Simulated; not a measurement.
# Ca2Al4, PBEsol: a self-consistent calculation at fixed positions

Program: an electronic-structure code (development build), plane waves with its own PAW datasets. The cell is strained, with displaced atoms. It was generated, and needn't be a real material.

## Input

Lengths are in Å, energies in eV and positions fractional. Keys for the starting density, mixing and convergence are left out.

```yaml
crystal:
  lattice:
    - [-0.073582, 3.986618, 4.030873]
    - [4.034929, -0.074192, 4.031483]
    - [3.994238, 3.946538, -0.033502]
  atoms:
    - { symbol: Ca, position: [0.093059, 0.150272, 0.081616] }
    - { symbol: Ca, position: [0.88239, 0.903033, 0.850741] }
    - { symbol: Al, position: [0.547749, 0.468998, 0.518857] }
    - { symbol: Al, position: [0.027141, 0.475609, 0.503461] }
    - { symbol: Al, position: [0.542067, 0.52414, 0.968893] }
    - { symbol: Al, position: [0.525752, 0.939665, 0.565107] }
kpoints:
  mp_grid: { grid: [4, 4, 4], shift: [0.5, 0.5, 0.0] }
magnetization:
  spin_polarized: false
scf:
  occupations: { method: fermi_dirac }
  lower_state_search: "off"
hamiltonian:
  pseudopotentials: { kind: paw }
  xc: pbesol
basis:
  ecutwfc: 420
```

## Result

- Free energy: -5686.4590 eV per cell, -947.7432 eV per atom (its zero depends on the PAW datasets)
- Energy extrapolated to zero smearing: -5686.4049 eV per cell
- Valence electrons: 32
- k-points at the start of the run: 32
- Spin: not polarised

Electrons near each atom are the smooth valence density's integral over a sphere (radii in Å: Ca 1.40, Al 1.40). The spheres may overlap, only waves up to 11 Å⁻¹ are summed, and the values aren't ionic charges.

| Atom | Electrons |
|---|---|
| Ca 1 | 8.54 |
| Ca 2 | 8.54 |
| Al 3 | 2.04 |
| Al 4 | 2.03 |
| Al 5 | 2.17 |
| Al 6 | 2.14 |

Long-wave Fourier components of the smooth valence density, as the integral over the cell of the density times exp(-iG·r), in electrons:

| h k l | d, Å | Re | Im |
|---|---|---|---|
| 0 1 0 | 4.703 | 7.38 | -1.53 |
| 1 0 0 | 4.701 | 8.80 | 1.84 |
| 0 0 1 | 4.639 | 7.96 | 3.58 |
| 1 1 1 | 4.588 | -5.20 | -1.39 |
| 0 1 1 | 4.050 | 0.92 | 0.32 |
| 1 1 0 | 4.048 | 1.73 | -1.13 |
| 1 0 1 | 4.002 | 2.12 | -0.14 |
| 1 -1 0 | 2.888 | 10.4 | 2.73 |
| 1 0 -1 | 2.875 | 10.6 | -1.15 |
| 0 1 -1 | 2.858 | 10.0 | -3.91 |
| 1 2 1 | 2.851 | -10.4 | 0.64 |
| 2 1 1 | 2.834 | -9.88 | -1.98 |
| 1 1 2 | 2.807 | -9.56 | -3.21 |
| 1 -1 -1 | 2.462 | 6.43 | 0.11 |

This state isn't known to be the ground state.
